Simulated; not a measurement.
# F8Cs2As2, a composed functional: a self-consistent calculation at fixed positions

Program: an electronic-structure code (development build), plane waves with its own PAW datasets. The cell matches entry 7117910 of the Crystallography Open Database, at 1.011 times its volume per atom.

## Input

Lengths are in Å, energies in eV and positions fractional. Keys for the starting density, mixing and convergence are left out.

```yaml
crystal:
  lattice:
    - [6.621308, 0.0, 0.0]
    - [0.0, 4.89055, 0.0]
    - [-3.182115, 0.0, 7.907769]
  atoms:
    - { symbol: F, position: [0.5457, 0.956, 0.704] }
    - { symbol: F, position: [0.4543, 0.456, 0.296] }
    - { symbol: Cs, position: [0.09711, 0.7934, 0.78213] }
    - { symbol: Cs, position: [0.90289, 0.2934, 0.21787] }
    - { symbol: F, position: [0.494, 0.3642, 0.8738] }
    - { symbol: F, position: [0.506, 0.8642, 0.1262] }
    - { symbol: As, position: [0.54168, 0.2912, 0.68915] }
    - { symbol: As, position: [0.45832, 0.7912, 0.31085] }
    - { symbol: F, position: [0.8398, 0.315, 0.8337] }
    - { symbol: F, position: [0.1602, 0.815, 0.1663] }
    - { symbol: F, position: [0.2339, 0.283, 0.5867] }
    - { symbol: F, position: [0.7661, 0.783, 0.4133] }
kpoints:
  mp_grid: { grid: [3, 4, 3], shift: [0.0, 0.5, 0.5] }
magnetization:
  spin_polarized: false
scf:
  occupations: { method: gaussian, width: 0.0121 }
  lower_state_search: "off"
hamiltonian:
  pseudopotentials: { kind: paw }
  xc: { exchange: { slater: 0.52, rpw86: 0.48 }, correlation: lyp }
basis:
  ecutwfc: 420
```

## Result

- Free energy: -27173.7404 eV per cell, -2264.4784 eV per atom (its zero depends on the PAW datasets)
- Energy extrapolated to zero smearing: -27173.7404 eV per cell
- Valence electrons: 104
- k-points at the start of the run: 10
- Spin: not polarised

Electrons near each atom are the smooth valence density's integral over a sphere (radii in Å: F 0.96, Cs 1.40, As 1.40). The spheres may overlap, only waves up to 11 Å⁻¹ are summed, and the values aren't ionic charges.

| Atom | Electrons |
|---|---|
| F 1 | 6.81 |
| F 2 | 6.81 |
| Cs 3 | 6.65 |
| Cs 4 | 6.65 |
| F 5 | 6.73 |
| F 6 | 6.73 |
| As 7 | 15.71 |
| As 8 | 15.71 |
| F 9 | 6.69 |
| F 10 | 6.69 |
| F 11 | 6.69 |
| F 12 | 6.69 |

Long-wave Fourier components of the smooth valence density, as the integral over the cell of the density times exp(-iG·r), in electrons:

| h k l | d, Å | Re | Im |
|---|---|---|---|
| 0 0 1 | 7.908 | -6.48 | 0.00 |
| 1 0 0 | 6.143 | -31.9 | 0.00 |
| 1 0 -1 | 6.072 | 13.4 | 0.00 |
| 0 1 1 | 4.159 | 31.2 | -3.13 |
| 0 1 -1 | 4.159 | -31.2 | 3.13 |
| 1 0 1 | 4.157 | 1.21 | 0.00 |
| 1 0 -2 | 4.092 | 27.3 | 0.00 |
| 0 0 2 | 3.954 | -35.3 | 0.00 |
| 1 1 0 | 3.826 | 6.77 | -0.96 |
| 1 -1 0 | 3.826 | -6.77 | -0.96 |
| 1 1 -1 | 3.809 | 37.5 | -4.38 |
| 1 -1 -1 | 3.809 | -37.5 | -4.38 |
| 2 0 -1 | 3.310 | -7.67 | 0.00 |
| 1 1 1 | 3.167 | -7.83 | -4.81 |

This state isn't known to be the ground state.
